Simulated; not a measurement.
# Co3YB2, PBE: a self-consistent calculation at fixed positions

Program: an electronic-structure code (development build), plane waves with its own PAW datasets. The cell matches entry 1510628 of the Crystallography Open Database, at 0.995 times its volume per atom.

## Input

Lengths are in Å, energies in eV and positions fractional. Keys for the starting density, mixing and convergence are left out.

```yaml
crystal:
  lattice:
    - [2.520958, 4.366422, 0.0]
    - [-2.520958, 4.366422, 0.0]
    - [0.0, 0.0, 3.029541]
  atoms:
    - { symbol: Co, position: [0.5, 0.5, 0.5] }
    - { symbol: Co, position: [0.5, 0.0, 0.5] }
    - { symbol: Co, position: [0.0, 0.5, 0.5] }
    - { symbol: "Y", position: [0.0, 0.0, 0.0] }
    - { symbol: B, position: [0.3333, 0.3334, 0.0] }
    - { symbol: B, position: [0.6666, 0.6667, 0.0] }
kpoints:
  mp_grid: { grid: [4, 4, 6], shift: [0.0, 0.0, 0.5] }
magnetization:
  spin_polarized: false
scf:
  occupations: { method: fermi_dirac }
  lower_state_search: "off"
hamiltonian:
  pseudopotentials: { kind: paw }
  xc: pbe
basis:
  ecutwfc: 420
```

## Result

- Free energy: -19541.9420 eV per cell, -3256.9903 eV per atom (its zero depends on the PAW datasets)
- Energy extrapolated to zero smearing: -19541.8793 eV per cell
- Valence electrons: 68
- k-points at the start of the run: 21
- Spin: not polarised

Electrons near each atom are the smooth valence density's integral over a sphere (radii in Å: Co 1.39, Y 1.40, B 1.15). The spheres may overlap, only waves up to 11 Å⁻¹ are summed, and the values aren't ionic charges.

| Atom | Electrons |
|---|---|
| Co 1 | 17.31 |
| Co 2 | 17.31 |
| Co 3 | 17.31 |
| Y 4 | 8.96 |
| B 5 | 2.95 |
| B 6 | 2.95 |

Long-wave Fourier components of the smooth valence density, as its integral over the cell times exp(-iG·r), in electrons:

| h k l | d, Å | Re | Im |
|---|---|---|---|
| 0 1 0 | 4.366 | -9.23 | 0.00 |
| 1 0 0 | 4.366 | -9.23 | 0.00 |
| 1 1 0 | 4.366 | -9.23 | 0.00 |
| 0 0 1 | 3.030 | -29.9 | 0.00 |
| 1 -1 0 | 2.521 | -5.35 | 0.00 |
| 1 2 0 | 2.521 | -5.35 | 0.00 |
| 2 1 0 | 2.521 | -5.35 | 0.00 |
| 0 1 1 | 2.489 | 14.5 | 0.00 |
| 0 1 -1 | 2.489 | 14.5 | 0.00 |
| 1 0 1 | 2.489 | 14.5 | 0.00 |
| 1 0 -1 | 2.489 | 14.5 | 0.00 |
| 1 1 1 | 2.489 | 14.5 | 0.00 |
| 1 1 -1 | 2.489 | 14.5 | 0.00 |
| 0 2 0 | 2.183 | 33.3 | 0.00 |

This state isn't known to be the ground state.
